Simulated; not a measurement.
# InTlSe2, PBE with spin-orbit coupling: a self-consistent calculation at fixed positions

Program: an electronic-structure code (development build), plane waves with its own PAW datasets. The cell is a known structure type with other elements put in, then strained and with its atoms displaced. It was generated, and needn't be a real material.

## Input

Lengths are in Å, energies in eV and positions fractional. Keys for the starting density, mixing and convergence are left out.

```yaml
crystal:
  lattice:
    - [0.01796, -2.081066, 3.424907]
    - [1.001157, -1.812885, -3.411137]
    - [8.086894, -0.067643, 0.001697]
  atoms:
    - { symbol: In, position: [0.489761, 0.995876, 0.507029] }
    - { symbol: Tl, position: [0.980389, 0.978532, 0.007918] }
    - { symbol: Se, position: [0.76481, 0.548266, 0.703033] }
    - { symbol: Se, position: [0.255154, 0.464211, 0.305522] }
kpoints:
  mp_grid: { grid: [5, 5, 3], shift: [0.0, 0.0, 0.5] }
magnetization:
  noncollinear: true
  spin_orbit: true
scf:
  occupations: { method: fermi_dirac }
hamiltonian:
  pseudopotentials: { kind: paw_fr }
  xc: pbe
basis:
  ecutwfc: 420
```

## Result

- Free energy: -28020.0367 eV per cell, -7005.0092 eV per atom (its zero depends on the PAW datasets)
- Energy extrapolated to zero smearing: -28020.0337 eV per cell
- Valence electrons: 58
- k-points at the start of the run: 38
- Spin: spinor wavefunctions, with every site's spin moment under 0.01 μB

Electrons near each atom are the smooth valence density's integral over a sphere (radii in Å: In 1.40, Tl 1.40, Se 1.40). The spheres may overlap, only waves up to 11 Å⁻¹ are summed, and the values aren't ionic charges.

| Atom | Electrons |
|---|---|
| In 1 | 11.36 |
| Tl 2 | 11.17 |
| Se 3 | 14.98 |
| Se 4 | 14.98 |

Long-wave Fourier components of the smooth valence density, as the integral over the cell of the density times exp(-iG·r), in electrons:

| h k l | d, Å | Re | Im |
|---|---|---|---|
| 0 0 1 | 7.720 | -9.63 | 0.19 |
| 0 0 2 | 3.860 | -2.49 | -0.57 |
| 1 0 0 | 3.441 | 0.20 | 0.38 |
| 0 1 1 | 3.438 | 0.86 | 0.73 |
| 1 -1 0 | 3.418 | 5.00 | -0.54 |
| 1 0 1 | 3.348 | -6.37 | 2.73 |
| 0 1 0 | 3.313 | -6.66 | 2.11 |
| 1 -1 -1 | 3.312 | -7.37 | 0.89 |
| 0 1 2 | 2.993 | 34.5 | -2.10 |
| 1 0 -1 | 2.971 | 34.5 | 1.24 |
| 1 -1 1 | 2.967 | 32.7 | -1.39 |
| 1 0 2 | 2.801 | 11.3 | -1.08 |
| 1 -1 -2 | 2.771 | 7.59 | -0.09 |
| 0 1 -1 | 2.761 | 10.6 | 0.51 |

This state isn't known to be the ground state.
